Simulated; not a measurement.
# Hg2Co4, r2SCAN: a self-consistent calculation at fixed positions

Program: an electronic-structure code (development build), plane waves with its own PAW datasets. The cell is a known structure type with other elements put in, at an estimated volume. It was generated, and needn't be a real material.

## Input

Lengths are in Å, energies in eV and positions fractional. Keys for the starting density, mixing and convergence are left out.

```yaml
crystal:
  lattice:
    - [0.0, 3.507736, 3.507736]
    - [3.507736, 0.0, 3.507736]
    - [3.507736, 3.507736, 0.0]
  atoms:
    - { symbol: Hg, position: [0.0, 0.0, 0.0] }
    - { symbol: Hg, position: [0.25, 0.25, 0.25] }
    - { symbol: Co, position: [0.625, 0.625, 0.625] }
    - { symbol: Co, position: [0.125, 0.625, 0.625] }
    - { symbol: Co, position: [0.625, 0.625, 0.125] }
    - { symbol: Co, position: [0.625, 0.125, 0.625] }
kpoints:
  mp_grid: { grid: [5, 5, 5], shift: [0.0, 0.0, 0.0] }
magnetization:
  spin_polarized: false
scf:
  occupations: { method: gaussian, width: 0.0337 }
  lower_state_search: "off"
hamiltonian:
  pseudopotentials: { kind: paw }
  xc: r2scan
basis:
  ecutwfc: 500
```

## Result

- Free energy: -48176.9068 eV per cell, -8029.4845 eV per atom (its zero depends on the PAW datasets)
- Energy extrapolated to zero smearing: -48176.9004 eV per cell
- Valence electrons: 108
- k-points at the start of the run: 10
- Spin: not polarised

Electrons near each atom are the smooth valence density's integral over a sphere (radii in Å: Hg 1.40, Co 1.39). The spheres may overlap, only waves up to 11 Å⁻¹ are summed, and the values aren't ionic charges.

| Atom | Electrons |
|---|---|
| Hg 1 | 18.51 |
| Hg 2 | 18.51 |
| Co 3 | 16.75 |
| Co 4 | 16.75 |
| Co 5 | 16.75 |
| Co 6 | 16.75 |

Long-wave Fourier components of the smooth valence density, as its integral over the cell times exp(-iG·r), in electrons:

| h k l | d, Å | Re | Im |
|---|---|---|---|
| 0 0 1 | 4.050 | -4.97 | 4.97 |
| 0 1 0 | 4.050 | -4.97 | 4.97 |
| 1 0 0 | 4.050 | -4.97 | 4.97 |
| 1 1 1 | 4.050 | -4.97 | -4.97 |
| 1 2 1 | 2.480 | 20.8 | 0.00 |
| 2 1 1 | 2.480 | 20.8 | 0.00 |
| 0 1 -1 | 2.480 | 20.8 | 0.00 |
| 1 0 -1 | 2.480 | 20.8 | 0.00 |
| 1 1 2 | 2.480 | 20.8 | 0.00 |
| 1 -1 0 | 2.480 | 20.8 | 0.00 |
| 0 1 2 | 2.115 | 22.6 | 22.6 |
| 0 2 1 | 2.115 | 22.6 | 22.6 |
| 1 0 2 | 2.115 | 22.6 | 22.6 |
| 1 1 -1 | 2.115 | 22.6 | -22.6 |

This state isn't known to be the ground state.
